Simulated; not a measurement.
# Re2Rh2Si2, PBE: a self-consistent calculation at fixed positions

Program: an electronic-structure code (development build), plane waves with its own PAW datasets. The cell is a known structure type with other elements put in, at an estimated volume. It was generated, and needn't be a real material.

## Input

Lengths are in Å, energies in eV and positions fractional. Keys for the starting density, mixing and convergence are left out.

```yaml
crystal:
  lattice:
    - [3.061141, 0.0, 0.0]
    - [0.0, 3.061141, 0.0]
    - [0.0, 0.0, 7.7185]
  atoms:
    - { symbol: Re, position: [0.75, 0.75, 0.73063] }
    - { symbol: Re, position: [0.25, 0.25, 0.26937] }
    - { symbol: Rh, position: [0.25, 0.25, 0.9146] }
    - { symbol: Rh, position: [0.75, 0.75, 0.0854] }
    - { symbol: Si, position: [0.75, 0.75, 0.4152] }
    - { symbol: Si, position: [0.25, 0.25, 0.5848] }
kpoints:
  mp_grid: { grid: [6, 6, 3], shift: [0.0, 0.0, 0.5] }
magnetization:
  spin_polarized: false
scf:
  occupations: { method: fermi_dirac }
  lower_state_search: "off"
hamiltonian:
  pseudopotentials: { kind: paw }
  xc: pbe
basis:
  ecutwfc: 420
```

## Result

- Free energy: -35812.5950 eV per cell, -5968.7658 eV per atom (its zero depends on the PAW datasets)
- Energy extrapolated to zero smearing: -35812.5295 eV per cell
- Valence electrons: 72
- k-points at the start of the run: 20
- Spin: not polarised

Electrons near each atom are the smooth valence density's integral over a sphere (radii in Å: Re 1.40, Rh 1.40, Si 1.40). The spheres may overlap, only waves up to 11 Å⁻¹ are summed, and the values aren't ionic charges.

| Atom | Electrons |
|---|---|
| Re 1 | 14.31 |
| Re 2 | 14.31 |
| Rh 3 | 16.96 |
| Rh 4 | 16.96 |
| Si 5 | 4.54 |
| Si 6 | 4.54 |

Long-wave Fourier components of the smooth valence density, as its integral over the cell times exp(-iG·r), in electrons:

| h k l | d, Å | Re | Im |
|---|---|---|---|
| 0 0 1 | 7.718 | 18.0 | 0.00 |
| 0 0 2 | 3.859 | -5.96 | 0.00 |
| 0 1 1 | 2.845 | -4.04 | 0.00 |
| 0 1 -1 | 2.845 | 4.04 | 0.00 |
| 1 0 1 | 2.845 | -4.04 | 0.00 |
| 1 0 -1 | 2.845 | 4.04 | 0.00 |
| 0 0 3 | 2.573 | 4.35 | 0.00 |
| 0 1 2 | 2.398 | 17.3 | 0.00 |
| 0 1 -2 | 2.398 | -17.3 | 0.00 |
| 1 0 2 | 2.398 | 17.3 | 0.00 |
| 1 0 -2 | 2.398 | -17.3 | 0.00 |
| 1 1 0 | 2.165 | -25.9 | 0.00 |
| 1 -1 0 | 2.165 | 25.9 | 0.00 |
| 1 1 1 | 2.084 | -10.7 | 0.00 |

This state isn't known to be the ground state.
